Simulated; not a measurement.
# KCrF6Cs2, r2SCAN: a self-consistent calculation at fixed positions

Program: an electronic-structure code (development build), plane waves with its own PAW datasets. The cell is a slab in vacuum. It was generated, and needn't be a real material.

## Input

Lengths are in Å, energies in eV and positions fractional. Keys for the starting density, mixing and convergence are left out.

```yaml
crystal:
  lattice:
    - [6.427965, 0.0, 0.0]
    - [-3.409895, 5.385953, 0.0]
    - [0.0, 0.0, 15.691701]
  atoms:
    - { symbol: K, position: [0.203452, 0.822878, 0.291062] }
    - { symbol: Cr, position: [0.899025, 0.158447, 0.126023] }
    - { symbol: F, position: [0.030749, 0.984184, 0.19973] }
    - { symbol: F, position: [0.136271, 0.251199, 0.053332] }
    - { symbol: F, position: [0.725663, 0.276003, 0.054111] }
    - { symbol: F, position: [0.558454, 0.994233, 0.195354] }
    - { symbol: F, position: [0.013753, 0.420742, 0.183899] }
    - { symbol: F, position: [0.725728, 0.810777, 0.066378] }
    - { symbol: Cs, position: [0.515287, 0.481998, 0.21342] }
    - { symbol: Cs, position: [0.219919, 0.819264, 0.041262] }
kpoints:
  mp_grid: { grid: [4, 4, 1], shift: [0.5, 0.5, 0.0] }
magnetization:
  spin_polarized: true
scf:
  occupations: { method: fermi_dirac }
hamiltonian:
  pseudopotentials: { kind: paw }
  xc: r2scan
basis:
  ecutwfc: 500
```

## Result

- Free energy: -21166.2576 eV per cell, -2116.6258 eV per atom (its zero depends on the PAW datasets)
- Energy extrapolated to zero smearing: -21166.2559 eV per cell
- Valence electrons: 83
- k-points at the start of the run: 8
- Spin: collinear
- Total spin moment of the cell: about 3.0 μB

Electrons near each atom are the smooth valence density's integral over a sphere (radii in Å: K 1.40, Cr 1.40, F 0.96, Cs 1.40). The spheres may overlap, only waves up to 11 Å⁻¹ are summed, and the values aren't ionic charges. The spin moments are the program's own, from other spheres that don't overlap.

| Atom | Electrons | Spin moment, μB |
|---|---|---|
| K 1 | 7.87 | 0.00 |
| Cr 2 | 14.66 | 2.15 |
| F 3 | 6.73 | 0.01 |
| F 4 | 6.79 | 0.05 |
| F 5 | 6.70 | 0.00 |
| F 6 | 6.72 | 0.00 |
| F 7 | 6.84 | 0.05 |
| F 8 | 6.70 | 0.01 |
| Cs 9 | 6.67 | 0.00 |
| Cs 10 | 6.68 | 0.00 |

Long-wave Fourier components of the smooth valence density, as its integral over the cell times exp(-iG·r), in electrons:

| h k l | d, Å | Re | Im |
|---|---|---|---|
| 0 0 1 | 15.692 | 45.0 | -55.7 |
| 0 0 2 | 7.846 | -7.40 | -43.4 |
| 1 -1 0 | 5.608 | -5.80 | 12.2 |
| 1 0 0 | 5.431 | 15.8 | 3.61 |
| 0 1 0 | 5.386 | 15.0 | -7.96 |
| 1 -1 1 | 5.280 | 6.77 | 16.7 |
| 1 -1 -1 | 5.280 | -8.53 | 8.83 |
| 0 0 3 | 5.231 | -11.2 | -10.6 |
| 1 0 1 | 5.132 | 11.8 | -1.40 |
| 1 0 -1 | 5.132 | 9.35 | 19.0 |
| 0 1 1 | 5.094 | 3.82 | -21.5 |
| 0 1 -1 | 5.094 | 11.8 | -0.78 |
| 1 -1 2 | 4.562 | 20.0 | 2.18 |
| 1 -1 -2 | 4.562 | -16.5 | 4.23 |

This state isn't known to be the ground state.
